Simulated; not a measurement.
# Ge4Ca2Be4, r2SCAN: a self-consistent calculation at fixed positions

Program: an electronic-structure code (development build), plane waves with its own PAW datasets. The cell is disordered. It was generated, and needn't be a real material.

## Input

Lengths are in Å, energies in eV and positions fractional. Keys for the starting density, mixing and convergence are left out.

```yaml
crystal:
  lattice:
    - [5.81822, -0.369545, 0.362636]
    - [-1.168702, 5.316921, 0.384914]
    - [-0.528799, 0.197461, 5.951143]
  atoms:
    - { symbol: Ge, position: [0.488897, 0.819669, 0.23022] }
    - { symbol: Ge, position: [0.784795, 0.054492, 0.551168] }
    - { symbol: Ca, position: [0.752198, 0.608488, 0.926814] }
    - { symbol: Ca, position: [0.306292, 0.222846, 0.520514] }
    - { symbol: Be, position: [0.590555, 0.095894, 0.883691] }
    - { symbol: Be, position: [0.912983, 0.078685, 0.167278] }
    - { symbol: Ge, position: [0.376063, 0.72575, 0.645042] }
    - { symbol: Ge, position: [0.042283, 0.705297, 0.335895] }
    - { symbol: Be, position: [0.320572, 0.265481, 0.055934] }
    - { symbol: Be, position: [0.210256, 0.881076, 0.937375] }
kpoints:
  mp_grid: { grid: [3, 4, 3], shift: [0.0, 0.0, 0.0] }
magnetization:
  spin_polarized: false
scf:
  occupations: { method: fermi_dirac }
  lower_state_search: "off"
hamiltonian:
  pseudopotentials: { kind: paw }
  xc: r2scan
basis:
  ecutwfc: 500
```

## Result

- Free energy: -21225.0279 eV per cell, -2122.5028 eV per atom (its zero depends on the PAW datasets)
- Energy extrapolated to zero smearing: -21224.9649 eV per cell
- Valence electrons: 84
- k-points at the start of the run: 19
- Spin: not polarised

Electrons near each atom are the smooth valence density's integral over a sphere (radii in Å: Ge 1.40, Ca 1.40, Be 1.31). The spheres may overlap, only waves up to 11 Å⁻¹ are summed, and the values aren't ionic charges.

| Atom | Electrons |
|---|---|
| Ge 1 | 13.08 |
| Ge 2 | 12.97 |
| Ca 3 | 8.54 |
| Ca 4 | 8.55 |
| Be 5 | 1.93 |
| Be 6 | 1.70 |
| Ge 7 | 13.17 |
| Ge 8 | 12.89 |
| Be 9 | 1.59 |
| Be 10 | 1.90 |

Long-wave Fourier components of the smooth valence density, as its integral over the cell times exp(-iG·r), in electrons:

| h k l | d, Å | Re | Im |
|---|---|---|---|
| 0 0 1 | 5.934 | -20.6 | -4.74 |
| 1 0 0 | 5.623 | -9.47 | -1.39 |
| 0 1 0 | 5.217 | 9.75 | 25.8 |
| 1 -1 0 | 4.472 | -8.94 | 11.2 |
| 0 1 1 | 4.170 | -1.04 | 0.17 |
| 1 0 1 | 4.091 | -4.90 | 2.31 |
| 1 0 -1 | 4.072 | 0.31 | 12.6 |
| 1 -1 -1 | 3.751 | 10.6 | -17.4 |
| 0 1 -1 | 3.707 | -20.4 | 4.04 |
| 1 -1 1 | 3.415 | -0.04 | -5.53 |
| 1 1 0 | 3.396 | 0.45 | 0.35 |
| 1 1 1 | 3.054 | -4.84 | -6.02 |
| 0 0 2 | 2.967 | 0.62 | -5.91 |
| 1 1 -1 | 2.851 | -10.3 | -23.0 |

This state isn't known to be the ground state.
